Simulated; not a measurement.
# MnO, PBE +U with spin-orbit coupling: a self-consistent calculation at fixed positions

Program: an electronic-structure code (development build), plane waves with its own PAW datasets. The cell matches entry 1010393 of the Crystallography Open Database, at 1.077 times its volume per atom.

## Input

Lengths are in Å, energies in eV and positions fractional. Keys for the starting density, mixing and convergence are left out.

```yaml
crystal:
  lattice:
    - [0.0, 2.259088, 2.259088]
    - [2.259088, 0.0, 2.259088]
    - [2.259088, 2.259088, 0.0]
  atoms:
    - { symbol: Mn, position: [0.0, 0.0, 0.0], spin: 4.5, spin_axis: [-0.29331, -0.09925, 0.95085] }
    - { symbol: O, position: [0.5, 0.5, 0.5] }
kpoints:
  mp_grid: { grid: [7, 7, 7], shift: [0.0, 0.0, 0.0] }
magnetization:
  noncollinear: true
  spin_orbit: true
scf:
  occupations: { method: fermi_dirac }
hamiltonian:
  pseudopotentials: { kind: paw_fr }
  xc: pbe
  hubbard:
    projectors: all-electron-ortho-atomic
    sites: [{ species: Mn, l: d, u_eff: 3.87 }]
basis:
  ecutwfc: 420
```

## Result

- Free energy: -4465.7263 eV per cell, -2232.8631 eV per atom (its zero depends on the PAW datasets)
- Energy extrapolated to zero smearing: -4465.7255 eV per cell
- Valence electrons: 21
- k-points at the start of the run: 172
- Spin: spinor wavefunctions
- Total spin moment of the cell: about (-1.5, -0.5, 4.8) μB

Electrons near each atom are the smooth valence density's integral over a sphere (radii in Å: Mn 1.40, O 0.95). The spheres may overlap, only waves up to 11 Å⁻¹ are summed, and the values aren't ionic charges. The spin moments are the program's own, under a smooth weight round each atom that overlaps its neighbours', so an atom can show some of a neighbour's spin and they needn't add up to the total.

| Atom | Electrons | Spin moment (x, y, z), μB |
|---|---|---|
| Mn 1 | 14.04 | -1.27, -0.43, 4.12 |
| O 2 | 5.66 | -0.16, -0.06, 0.53 |

Eigenvalues of the Hubbard occupation matrices (spin and orbital together):

- Mn 1 3d: 0.03 0.03 0.03 0.09 0.09 0.99 0.99 1.00 1.00 1.00

Long-wave Fourier components of the smooth valence density, as its integral over the cell times exp(-iG·r), in electrons:

| h k l | d, Å | Re | Im |
|---|---|---|---|
| 0 0 1 | 2.609 | 5.39 | 0.00 |
| 0 1 0 | 2.609 | 5.39 | 0.00 |
| 1 0 0 | 2.609 | 5.39 | 0.00 |
| 1 1 1 | 2.609 | 5.39 | 0.00 |
| 0 1 1 | 2.259 | 12.0 | 0.00 |
| 1 0 1 | 2.259 | 12.0 | 0.00 |
| 1 1 0 | 2.259 | 12.0 | 0.00 |
| 0 1 -1 | 1.597 | 7.85 | 0.00 |
| 1 0 -1 | 1.597 | 7.85 | 0.00 |
| 1 1 2 | 1.597 | 7.85 | 0.00 |
| 1 2 1 | 1.597 | 7.85 | 0.00 |
| 1 -1 0 | 1.597 | 7.85 | 0.00 |
| 2 1 1 | 1.597 | 7.85 | 0.00 |
| 0 1 2 | 1.362 | 3.13 | 0.00 |

This state isn't known to be the ground state.
